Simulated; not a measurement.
# Ag2Cd4Ga2S8, PBE: a self-consistent calculation at fixed positions

Program: an electronic-structure code (development build), plane waves with its own PAW datasets. The cell is strained, with displaced atoms. It was generated, and needn't be a real material.

## Input

Lengths are in Å, energies in eV and positions fractional. Keys for the starting density, mixing and convergence are left out.

```yaml
crystal:
  lattice:
    - [8.30748, 0.024433, -0.135075]
    - [0.02083, 6.808949, -0.090546]
    - [-0.10955, -0.086136, 6.662331]
  atoms:
    - { symbol: Ag, position: [0.996614, 0.340279, 0.513087] }
    - { symbol: Ag, position: [0.503633, 0.670582, 0.010298] }
    - { symbol: Cd, position: [0.257348, 0.828512, 0.509054] }
    - { symbol: Cd, position: [0.248893, 0.174144, 0.01795] }
    - { symbol: Cd, position: [0.747391, 0.82521, 0.512637] }
    - { symbol: Cd, position: [0.749932, 0.175599, 0.008947] }
    - { symbol: Ga, position: [0.496094, 0.324413, 0.50881] }
    - { symbol: Ga, position: [0.005116, 0.683625, 0.004982] }
    - { symbol: S, position: [0.261119, 0.177089, 0.396001] }
    - { symbol: S, position: [0.236009, 0.821484, 0.884474] }
    - { symbol: S, position: [0.73729, 0.160986, 0.396128] }
    - { symbol: S, position: [0.760527, 0.821586, 0.895792] }
    - { symbol: S, position: [0.99461, 0.681612, 0.361316] }
    - { symbol: S, position: [0.503285, 0.325988, 0.863969] }
    - { symbol: S, position: [0.50542, 0.64002, 0.38726] }
    - { symbol: S, position: [0.001519, 0.364991, 0.895008] }
kpoints:
  mp_grid: { grid: [2, 3, 3], shift: [0.0, 0.5, 0.5] }
magnetization:
  spin_polarized: false
scf:
  occupations: { method: fermi_dirac }
  lower_state_search: "off"
hamiltonian:
  pseudopotentials: { kind: paw }
  xc: pbe
basis:
  ecutwfc: 420
```

## Result

- Free energy: -62990.4869 eV per cell, -3936.9054 eV per atom (its zero depends on the PAW datasets)
- Energy extrapolated to zero smearing: -62990.4869 eV per cell
- Valence electrons: 192
- k-points at the start of the run: 10
- Spin: not polarised

Electrons near each atom are the smooth valence density's integral over a sphere (radii in Å: Ag 1.40, Cd 1.40, Ga 1.40, S 1.32). The spheres may overlap, only waves up to 11 Å⁻¹ are summed, and the values aren't ionic charges.

| Atom | Electrons |
|---|---|
| Ag 1 | 18.04 |
| Ag 2 | 18.08 |
| Cd 3 | 18.75 |
| Cd 4 | 18.73 |
| Cd 5 | 18.82 |
| Cd 6 | 18.75 |
| Ga 7 | 12.12 |
| Ga 8 | 12.19 |
| S 9 | 5.40 |
| S 10 | 5.39 |
| S 11 | 5.37 |
| S 12 | 5.39 |
| S 13 | 5.38 |
| S 14 | 5.39 |
| S 15 | 5.40 |
| S 16 | 5.39 |

Long-wave Fourier components of the smooth valence density, as the integral over the cell of the density times exp(-iG·r), in electrons:

| h k l | d, Å | Re | Im |
|---|---|---|---|
| 1 0 0 | 8.304 | -1.01 | 0.58 |
| 0 1 0 | 6.807 | 3.96 | 1.18 |
| 0 0 1 | 6.658 | -0.05 | 0.04 |
| 1 0 -1 | 5.279 | -6.09 | -0.99 |
| 1 1 0 | 5.278 | -1.38 | -6.91 |
| 1 -1 0 | 5.251 | -0.36 | 6.31 |
| 1 0 1 | 5.114 | -7.89 | 1.09 |
| 0 1 -1 | 4.823 | 1.40 | -9.52 |
| 0 1 1 | 4.699 | -0.81 | -11.1 |
| 1 1 -1 | 4.221 | 6.54 | 0.57 |
| 2 0 0 | 4.152 | -12.4 | 0.01 |
| 1 -1 -1 | 4.124 | 5.53 | 1.65 |
| 1 -1 1 | 4.122 | 5.00 | -2.29 |
| 1 1 1 | 4.056 | 5.59 | 0.58 |

This state isn't known to be the ground state.
